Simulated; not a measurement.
# PrCu2Si2, PBE: a self-consistent calculation at fixed positions

Program: an electronic-structure code (development build), plane waves with its own PAW datasets. The cell is a known structure type with other elements put in, at an estimated volume. It was generated, and needn't be a real material.

## Input

Lengths are in Å, energies in eV and positions fractional. Keys for the starting density, mixing and convergence are left out.

```yaml
crystal:
  lattice:
    - [0.0, 4.21377673, 0.0]
    - [4.21377673, 0.0, 0.0]
    - [2.10688887, 2.10688887, -4.8351919]
  atoms:
    - { symbol: Pr, position: [0.0, 0.0, 0.0] }
    - { symbol: Cu, position: [0.75, 0.25, 0.5] }
    - { symbol: Cu, position: [0.25, 0.75, 0.5] }
    - { symbol: Si, position: [0.375, 0.375, 0.25] }
    - { symbol: Si, position: [0.625, 0.625, 0.75] }
kpoints:
  mp_grid: { grid: [5, 5, 4], shift: [0.0, 0.0, 0.0] }
magnetization:
  spin_polarized: false
scf:
  occupations: { method: methfessel_paxton, width: 0.0306 }
  lower_state_search: "off"
hamiltonian:
  pseudopotentials: { kind: paw }
  xc: pbe
basis:
  ecutwfc: 420
```

## Result

- Free energy: -21458.6396 eV per cell, -4291.7279 eV per atom (its zero depends on the PAW datasets)
- Energy extrapolated to zero smearing: -21458.6393 eV per cell
- Valence electrons: 59
- k-points at the start of the run: 33
- Spin: not polarised

Electrons near each atom are the smooth valence density's integral over a sphere (radii in Å: Pr 1.40, Cu 1.40, Si 1.40). The spheres may overlap, only waves up to 11 Å⁻¹ are summed, and the values aren't ionic charges.

| Atom | Electrons |
|---|---|
| Pr 1 | 10.39 |
| Cu 2 | 18.78 |
| Cu 3 | 18.78 |
| Si 4 | 3.57 |
| Si 5 | 3.57 |

Long-wave Fourier components of the smooth valence density, as its integral over the cell times exp(-iG·r), in electrons:

| h k l | d, Å | Re | Im |
|---|---|---|---|
| 0 0 1 | 4.835 | -24.8 | 0.00 |
| 0 1 0 | 3.863 | 4.86 | 0.00 |
| 1 0 0 | 3.863 | 4.86 | 0.00 |
| 0 1 1 | 3.863 | 4.86 | 0.00 |
| 1 0 1 | 3.863 | 4.86 | 0.00 |
| 1 1 1 | 2.980 | -21.5 | 0.00 |
| 1 -1 0 | 2.980 | -21.5 | 0.00 |
| 0 1 2 | 2.560 | 5.13 | 0.00 |
| 0 1 -1 | 2.560 | 5.13 | 0.00 |
| 1 0 -1 | 2.560 | 5.13 | 0.00 |
| 1 0 2 | 2.560 | 5.13 | 0.00 |
| 1 -1 -1 | 2.537 | 30.9 | 0.00 |
| 1 1 0 | 2.537 | 30.9 | 0.00 |
| 1 -1 1 | 2.537 | 30.9 | 0.00 |

This state isn't known to be the ground state.
